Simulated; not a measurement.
# Si6Nb10, PBE: a self-consistent calculation at fixed positions

Program: an electronic-structure code (development build), plane waves with its own PAW datasets. The cell is strained, with displaced atoms. It was generated, and needn't be a real material.

## Input

Lengths are in Å, energies in eV and positions fractional. Keys for the starting density, mixing and convergence are left out.

```yaml
crystal:
  lattice:
    - [-0.063892, 0.093027, 5.071033]
    - [5.155546, -4.946877, 2.380546]
    - [5.103658, 4.831098, -2.506743]
  atoms:
    - { symbol: Si, position: [0.673245, 0.505246, 0.836892] }
    - { symbol: Si, position: [0.156322, 0.131658, 0.500357] }
    - { symbol: Si, position: [0.314419, 0.50339, 0.174553] }
    - { symbol: Si, position: [0.838948, 0.844325, 0.530221] }
    - { symbol: Nb, position: [0.197052, 0.848598, 0.293446] }
    - { symbol: Nb, position: [0.028401, 0.714115, 0.853919] }
    - { symbol: Nb, position: [0.801783, 0.148256, 0.722418] }
    - { symbol: Nb, position: [0.912748, 0.29167, 0.145438] }
    - { symbol: Nb, position: [0.258595, 0.274873, 0.862042] }
    - { symbol: Nb, position: [0.40491, 0.8743, 0.71105] }
    - { symbol: Nb, position: [0.720439, 0.704186, 0.147133] }
    - { symbol: Nb, position: [0.575339, 0.146638, 0.30774] }
    - { symbol: Si, position: [0.222981, 0.010618, 0.00036] }
    - { symbol: Si, position: [0.734176, 0.002935, 0.006584] }
    - { symbol: Nb, position: [0.760206, 0.487646, 0.50092] }
    - { symbol: Nb, position: [0.261526, 0.47701, 0.503624] }
kpoints:
  mp_grid: { grid: [4, 3, 3], shift: [0.0, 0.0, 0.0] }
magnetization:
  spin_polarized: false
scf:
  occupations: { method: fermi_dirac }
  lower_state_search: "off"
hamiltonian:
  pseudopotentials: { kind: paw }
  xc: pbe
basis:
  ecutwfc: 420
```

## Result

- Free energy: -49345.7719 eV per cell, -3084.1107 eV per atom (its zero depends on the PAW datasets)
- Energy extrapolated to zero smearing: -49345.6223 eV per cell
- Valence electrons: 154
- k-points at the start of the run: 19
- Spin: not polarised

Electrons near each atom are the smooth valence density's integral over a sphere (radii in Å: Si 1.40, Nb 1.40). The spheres may overlap, only waves up to 11 Å⁻¹ are summed, and the values aren't ionic charges.

| Atom | Electrons |
|---|---|
| Si 1 | 3.66 |
| Si 2 | 3.85 |
| Si 3 | 3.67 |
| Si 4 | 3.68 |
| Nb 5 | 11.49 |
| Nb 6 | 11.50 |
| Nb 7 | 11.65 |
| Nb 8 | 11.46 |
| Nb 9 | 11.57 |
| Nb 10 | 11.60 |
| Nb 11 | 11.41 |
| Nb 12 | 11.44 |
| Si 13 | 4.15 |
| Si 14 | 4.07 |
| Nb 15 | 11.62 |
| Nb 16 | 11.61 |

Long-wave Fourier components of the smooth valence density, as its integral over the cell times exp(-iG·r), in electrons:

| h k l | d, Å | Re | Im |
|---|---|---|---|
| 0 1 0 | 7.190 | -0.84 | -3.44 |
| 0 0 1 | 7.031 | -3.35 | 0.98 |
| 0 1 1 | 5.127 | 8.28 | 4.49 |
| 0 1 -1 | 4.932 | 6.47 | -1.25 |
| 1 0 -1 | 4.587 | 1.73 | -0.21 |
| 1 0 0 | 4.576 | 5.78 | 2.14 |
| 1 1 0 | 4.500 | -0.78 | -1.88 |
| 1 1 -1 | 4.442 | -5.56 | 1.12 |
| 0 2 0 | 3.595 | -14.5 | 1.79 |
| 0 0 2 | 3.516 | -14.4 | 2.10 |
| 1 -1 -1 | 3.470 | 14.1 | -0.68 |
| 1 -1 0 | 3.433 | -11.7 | -3.86 |
| 1 0 -2 | 3.376 | -14.7 | -1.24 |
| 1 0 1 | 3.362 | 15.3 | 3.76 |

This state isn't known to be the ground state.
